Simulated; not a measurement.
# K2Au8Sn4, a composed functional: a self-consistent calculation at fixed positions

Program: an electronic-structure code (development build), plane waves with its own PAW datasets. The cell matches entry 7209420 of the Crystallography Open Database, at 1.034 times its volume per atom.

## Input

Lengths are in Å, energies in eV and positions fractional. Keys for the starting density, mixing and convergence are left out.

```yaml
crystal:
  lattice:
    - [-4.4733514, 4.4733514, 4.13508169]
    - [4.4733514, -4.4733514, 4.13508169]
    - [4.4733514, 4.4733514, -4.13508169]
  atoms:
    - { symbol: K, position: [0.5, 0.0, 0.5] }
    - { symbol: K, position: [0.0, 0.5, 0.5] }
    - { symbol: Au, position: [0.2426, 0.2303, 0.3027] }
    - { symbol: Au, position: [0.7697, 0.0724, 0.0123] }
    - { symbol: Au, position: [0.9276, 0.9399, 0.6973] }
    - { symbol: Au, position: [0.0601, 0.7574, 0.9877] }
    - { symbol: Au, position: [0.7426, 0.4399, 0.0123] }
    - { symbol: Au, position: [0.2697, 0.2574, 0.6973] }
    - { symbol: Au, position: [0.4276, 0.7303, 0.9877] }
    - { symbol: Au, position: [0.5601, 0.5724, 0.3027] }
    - { symbol: Sn, position: [0.606, 0.606, 0.712] }
    - { symbol: Sn, position: [0.394, 0.106, 0.0] }
    - { symbol: Sn, position: [0.894, 0.894, 0.288] }
    - { symbol: Sn, position: [0.106, 0.394, 0.0] }
kpoints:
  mp_grid: { grid: [3, 3, 3], shift: [0.5, 0.5, 0.5] }
magnetization:
  spin_polarized: false
scf:
  occupations: { method: gaussian, width: 0.0612 }
  lower_state_search: "off"
hamiltonian:
  pseudopotentials: { kind: paw }
  xc: { exchange: b88, correlation: none }
basis:
  ecutwfc: 420
```

## Result

- Free energy: -131394.2130 eV per cell, -9385.3009 eV per atom (its zero depends on the PAW datasets)
- Energy extrapolated to zero smearing: -131394.2045 eV per cell
- Valence electrons: 226
- k-points at the start of the run: 6
- Spin: not polarised

Electrons near each atom are the smooth valence density's integral over a sphere (radii in Å: K 1.40, Au 1.40, Sn 1.40). The spheres may overlap, only waves up to 11 Å⁻¹ are summed, and the values aren't ionic charges.

| Atom | Electrons |
|---|---|
| K 1 | 7.85 |
| K 2 | 7.85 |
| Au 3 | 17.89 |
| Au 4 | 17.89 |
| Au 5 | 17.89 |
| Au 6 | 17.89 |
| Au 7 | 17.89 |
| Au 8 | 17.89 |
| Au 9 | 17.89 |
| Au 10 | 17.89 |
| Sn 11 | 12.26 |
| Sn 12 | 12.26 |
| Sn 13 | 12.26 |
| Sn 14 | 12.26 |

Long-wave Fourier components of the smooth valence density, as its integral over the cell times exp(-iG·r), in electrons:

| h k l | d, Å | Re | Im |
|---|---|---|---|
| 0 0 1 | 6.326 | 48.8 | 0.00 |
| 1 -1 0 | 6.326 | 48.8 | 0.00 |
| 1 -1 1 | 4.473 | -36.3 | 0.00 |
| 1 -1 -1 | 4.473 | -36.3 | 0.00 |
| 1 1 -1 | 4.135 | 28.3 | 0.00 |
| 0 1 1 | 3.602 | -3.88 | 13.6 |
| 0 1 -2 | 3.602 | 3.88 | 13.6 |
| 1 0 1 | 3.602 | 3.88 | 13.6 |
| 1 0 -2 | 3.602 | -3.88 | 13.6 |
| 1 -2 0 | 3.602 | 3.88 | 13.6 |
| 1 -2 1 | 3.602 | -3.88 | 13.6 |
| 2 -1 0 | 3.602 | -3.88 | -13.6 |
| 2 -1 -1 | 3.602 | 3.88 | -13.6 |
| 0 2 -1 | 3.461 | -8.39 | 0.00 |

This state isn't known to be the ground state.
